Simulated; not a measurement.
# SrCrIr3, a composed functional: a self-consistent calculation at fixed positions

Program: an electronic-structure code (development build), plane waves with its own PAW datasets. The cell is a known structure type with other elements put in, at an estimated volume. It was generated, and needn't be a real material.

## Input

Lengths are in Å, energies in eV and positions fractional. Keys for the starting density, mixing and convergence are left out.

```yaml
crystal:
  lattice:
    - [4.231297, 0.0, 0.0]
    - [0.0, 4.231297, 0.0]
    - [0.0, 0.0, 4.231297]
  atoms:
    - { symbol: Sr, position: [0.0, 0.0, 0.0] }
    - { symbol: Cr, position: [0.5, 0.5, 0.5], spin: 3.0 }
    - { symbol: Ir, position: [0.0, 0.5, 0.5], spin: -1.0 }
    - { symbol: Ir, position: [0.5, 0.0, 0.5], spin: 1.0 }
    - { symbol: Ir, position: [0.5, 0.5, 0.0], spin: -1.0 }
kpoints:
  mp_grid: { grid: [4, 4, 4], shift: [0, 0, 0] }
magnetization:
  spin_polarized: true
scf:
  occupations: { method: cold, width: 0.0154 }
hamiltonian:
  pseudopotentials: { kind: paw }
  xc:
    exchange: pbe
    correlation: pbe
    exx: { coeff: 0.439, omega: 0.334 }
basis:
  ecutwfc: 420
```

## Result

- Free energy: -42733.1243 eV per cell, -8546.6249 eV per atom (its zero depends on the PAW datasets)
- Energy extrapolated to zero smearing: -42733.1243 eV per cell
- Valence electrons: 75
- k-points at the start of the run: 18
- Spin: collinear
- Total spin moment of the cell: about -0.3 μB

Electrons near each atom are the smooth valence density's integral over a sphere (radii in Å: Sr 1.40, Cr 1.40, Ir 1.40). The spheres may overlap, only waves up to 11 Å⁻¹ are summed, and the values aren't ionic charges. The spin moments are the program's own, from other spheres that don't overlap.

| Atom | Electrons | Spin moment, μB |
|---|---|---|
| Sr 1 | 8.38 | 0.01 |
| Cr 2 | 16.78 | 0.14 |
| Ir 3 | 16.58 | -0.16 |
| Ir 4 | 16.58 | -0.16 |
| Ir 5 | 16.58 | -0.16 |

Long-wave Fourier components of the smooth valence density, as its integral over the cell times exp(-iG·r), in electrons:

| h k l | d, Å | Re | Im |
|---|---|---|---|
| 0 0 1 | 4.231 | -17.6 | 0.00 |
| 0 1 0 | 4.231 | -17.6 | 0.00 |
| 1 0 0 | 4.231 | -17.6 | 0.00 |
| 0 1 1 | 2.992 | 4.03 | 0.00 |
| 0 1 -1 | 2.992 | 4.03 | 0.00 |
| 1 0 1 | 2.992 | 4.03 | 0.00 |
| 1 0 -1 | 2.992 | 4.03 | 0.00 |
| 1 1 0 | 2.992 | 4.03 | 0.00 |
| 1 -1 0 | 2.992 | 4.03 | 0.00 |
| 1 1 1 | 2.443 | 19.0 | 0.00 |
| 1 1 -1 | 2.443 | 19.0 | 0.00 |
| 1 -1 1 | 2.443 | 19.0 | 0.00 |
| 1 -1 -1 | 2.443 | 19.0 | 0.00 |
| 0 0 2 | 2.116 | 28.4 | 0.00 |

This state isn't known to be the ground state.
